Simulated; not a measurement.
# In5CoNd, PBEsol: a self-consistent calculation at fixed positions

Program: an electronic-structure code (development build), plane waves with its own PAW datasets. The cell is a known structure type with other elements put in, at an estimated volume. It was generated, and needn't be a real material.

## Input

Lengths are in Å, energies in eV and positions fractional. Keys for the starting density, mixing and convergence are left out.

```yaml
crystal:
  lattice:
    - [4.63000674, 0.0, 0.0]
    - [0.0, 4.63000674, 0.0]
    - [0.0, 0.0, 7.5462905]
  atoms:
    - { symbol: In, position: [0.0, 0.5, 0.3051] }
    - { symbol: In, position: [0.5, 0.0, 0.3051] }
    - { symbol: In, position: [0.0, 0.5, 0.6949] }
    - { symbol: In, position: [0.5, 0.0, 0.6949] }
    - { symbol: Co, position: [0.0, 0.0, 0.5] }
    - { symbol: In, position: [0.5, 0.5, 0.0] }
    - { symbol: Nd, position: [0.0, 0.0, 0.0] }
kpoints:
  mp_grid: { grid: [4, 4, 3], shift: [0.0, 0.0, 0.5] }
magnetization:
  spin_polarized: false
scf:
  occupations: { method: fermi_dirac }
  lower_state_search: "off"
hamiltonian:
  pseudopotentials: { kind: paw }
  xc: pbesol
basis:
  ecutwfc: 420
```

## Result

- Free energy: -39956.4376 eV per cell, -5708.0625 eV per atom (its zero depends on the PAW datasets)
- Energy extrapolated to zero smearing: -39956.1273 eV per cell
- Valence electrons: 96
- k-points at the start of the run: 12
- Spin: not polarised

Electrons near each atom are the smooth valence density's integral over a sphere (radii in Å: In 1.40, Co 1.39, Nd 1.40). The spheres may overlap, only waves up to 11 Å⁻¹ are summed, and the values aren't ionic charges.

| Atom | Electrons |
|---|---|
| In 1 | 11.51 |
| In 2 | 11.51 |
| In 3 | 11.51 |
| In 4 | 11.51 |
| Co 5 | 16.57 |
| In 6 | 11.52 |
| Nd 7 | 11.59 |

Long-wave Fourier components of the smooth valence density, as its integral over the cell times exp(-iG·r), in electrons:

| h k l | d, Å | Re | Im |
|---|---|---|---|
| 0 0 1 | 7.546 | -8.16 | 0.00 |
| 0 1 0 | 4.630 | 14.7 | 0.00 |
| 1 0 0 | 4.630 | 14.7 | 0.00 |
| 0 1 1 | 3.946 | -14.8 | 0.00 |
| 0 1 -1 | 3.946 | -14.8 | 0.00 |
| 1 0 1 | 3.946 | -14.8 | 0.00 |
| 1 0 -1 | 3.946 | -14.8 | 0.00 |
| 0 0 2 | 3.773 | 3.73 | 0.00 |
| 1 1 0 | 3.274 | -4.04 | 0.00 |
| 1 -1 0 | 3.274 | -4.04 | 0.00 |
| 1 1 1 | 3.003 | 11.6 | 0.00 |
| 1 1 -1 | 3.003 | 11.6 | 0.00 |
| 1 -1 1 | 3.003 | 11.6 | 0.00 |
| 1 -1 -1 | 3.003 | 11.6 | 0.00 |

This state isn't known to be the ground state.
